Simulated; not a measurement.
# Sb4Ce4Te4, PBE: a self-consistent calculation at fixed positions

Program: an electronic-structure code (development build), plane waves with its own PAW datasets. The cell is strained, with displaced atoms. It was generated, and needn't be a real material.

## Input

Lengths are in Å, energies in eV and positions fractional. Keys for the starting density, mixing and convergence are left out.

```yaml
crystal:
  lattice:
    - [18.844401, -0.124188, 0.024728]
    - [-0.028385, 4.223517, -0.00735]
    - [0.00567, -0.007374, 4.281491]
  atoms:
    - { symbol: Sb, position: [0.501255, 0.729208, 0.236872] }
    - { symbol: Sb, position: [0.998208, 0.247483, 0.734846] }
    - { symbol: Sb, position: [0.001946, 0.730305, 0.266313] }
    - { symbol: Sb, position: [0.499525, 0.262946, 0.76581] }
    - { symbol: Ce, position: [0.357927, 0.25088, 0.254746] }
    - { symbol: Ce, position: [0.137525, 0.755455, 0.757712] }
    - { symbol: Ce, position: [0.86069, 0.25869, 0.235502] }
    - { symbol: Ce, position: [0.639674, 0.755842, 0.748013] }
    - { symbol: Te, position: [0.188881, 0.235398, 0.259743] }
    - { symbol: Te, position: [0.311313, 0.758379, 0.775221] }
    - { symbol: Te, position: [0.68658, 0.26446, 0.234309] }
    - { symbol: Te, position: [0.812409, 0.743481, 0.722575] }
kpoints:
  mp_grid: { grid: [1, 4, 4], shift: [0.0, 0.0, 0.5] }
magnetization:
  spin_polarized: false
scf:
  occupations: { method: fermi_dirac }
  lower_state_search: "off"
hamiltonian:
  pseudopotentials: { kind: paw }
  xc: pbe
basis:
  ecutwfc: 420
```

## Result

- Free energy: -80173.4942 eV per cell, -6681.1245 eV per atom (its zero depends on the PAW datasets)
- Energy extrapolated to zero smearing: -80173.0207 eV per cell
- Valence electrons: 172
- k-points at the start of the run: 8
- Spin: not polarised

Electrons near each atom are the smooth valence density's integral over a sphere (radii in Å: Sb 1.40, Ce 1.40, Te 1.40). The spheres may overlap, only waves up to 11 Å⁻¹ are summed, and the values aren't ionic charges.

| Atom | Electrons |
|---|---|
| Sb 1 | 13.17 |
| Sb 2 | 13.18 |
| Sb 3 | 13.18 |
| Sb 4 | 13.17 |
| Ce 5 | 9.33 |
| Ce 6 | 9.33 |
| Ce 7 | 9.33 |
| Ce 8 | 9.34 |
| Te 9 | 14.25 |
| Te 10 | 14.25 |
| Te 11 | 14.25 |
| Te 12 | 14.25 |

Long-wave Fourier components of the smooth valence density, as the integral over the cell of the density times exp(-iG·r), in electrons:

| h k l | d, Å | Re | Im |
|---|---|---|---|
| 1 0 0 | 18.843 | 0.17 | -0.10 |
| 2 0 0 | 9.421 | 5.67 | -0.38 |
| 3 0 0 | 6.281 | 0.54 | 1.08 |
| 4 0 0 | 4.711 | 18.3 | -1.05 |
| 0 0 1 | 4.282 | 0.82 | -0.23 |
| 0 1 0 | 4.223 | -3.33 | -0.06 |
| 1 0 1 | 4.177 | -5.97 | -1.32 |
| 1 0 -1 | 4.173 | -5.27 | -1.76 |
| 1 -1 0 | 4.133 | 1.37 | -3.47 |
| 1 1 0 | 4.109 | 1.27 | -3.07 |
| 2 0 1 | 3.902 | -7.50 | 0.13 |
| 2 0 -1 | 3.894 | 6.61 | -0.71 |
| 2 -1 0 | 3.873 | 2.27 | -0.77 |
| 2 1 0 | 3.835 | -9.41 | -0.61 |

This state isn't known to be the ground state. Spin polarisation was switched off, and a magnetic state may lie much lower.
